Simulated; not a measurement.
# Zn2Si2Yb, PBE0: a self-consistent calculation at fixed positions

Program: an electronic-structure code (development build), plane waves with its own PAW datasets. The cell is a known structure type with other elements put in, then strained and with its atoms displaced. It was generated, and needn't be a real material.

## Input

Lengths are in Å, energies in eV and positions fractional. Keys for the starting density, mixing and convergence are left out.

```yaml
crystal:
  lattice:
    - [1.960557, 3.454966, -0.003776]
    - [-2.082669, 3.525468, -0.059836]
    - [0.093698, -0.061384, 6.837852]
  atoms:
    - { symbol: Zn, position: [0.382774, 0.346482, 0.646951] }
    - { symbol: Zn, position: [0.647162, 0.64338, 0.374238] }
    - { symbol: Si, position: [0.31932, 0.342643, 0.248404] }
    - { symbol: Si, position: [0.637673, 0.653169, 0.734367] }
    - { symbol: Yb, position: [0.019856, 0.906668, 0.978418] }
kpoints:
  mp_grid: { grid: [3, 3, 2], shift: [0, 0, 0] }
magnetization:
  spin_polarized: false
scf:
  occupations: { method: fermi_dirac }
hamiltonian:
  pseudopotentials: { kind: paw }
  xc: pbe0
basis:
  ecutwfc: 420
```

## Result

The hybrid ran on the mesh above. Its free energy and density were then corrected to a 5×5×3 mesh, by adding the change that a PBE run showed between the two meshes.

- Free energy: -21701.6969 eV per cell, -4340.3394 eV per atom (its zero depends on the PAW datasets)
- Valence electrons: 56
- k-points at the start of the run: 10
- Spin: not polarised

Electrons near each atom are the smooth valence density's integral over a sphere (radii in Å: Zn 1.40, Si 1.40, Yb 1.40). The spheres may overlap, only waves up to 11 Å⁻¹ are summed, and the values aren't ionic charges.

| Atom | Electrons |
|---|---|
| Zn 1 | 11.59 |
| Zn 2 | 11.42 |
| Si 3 | 3.30 |
| Si 4 | 3.73 |
| Yb 5 | 22.19 |

Long-wave Fourier components of the smooth valence density, as its integral over the cell times exp(-iG·r), in electrons:

| h k l | d, Å | Re | Im |
|---|---|---|---|
| 0 0 1 | 6.835 | 7.02 | 3.94 |
| 0 1 0 | 3.550 | 2.22 | 9.69 |
| 1 1 0 | 3.488 | 11.4 | 7.99 |
| 1 0 0 | 3.445 | 3.80 | -1.28 |
| 0 0 2 | 3.418 | 11.6 | 4.79 |
| 0 1 -1 | 3.193 | 13.8 | 7.00 |
| 1 1 -1 | 3.129 | 28.7 | 5.29 |
| 0 1 1 | 3.109 | 27.8 | 10.4 |
| 1 0 1 | 3.095 | 31.8 | -3.01 |
| 1 1 1 | 3.085 | 5.40 | 11.2 |
| 1 0 -1 | 3.059 | 16.0 | -4.05 |
| 0 1 -2 | 2.503 | 27.6 | 6.56 |
| 1 1 -2 | 2.463 | 0.54 | 1.78 |
| 1 0 2 | 2.444 | 5.61 | 4.35 |

This state isn't known to be the ground state.
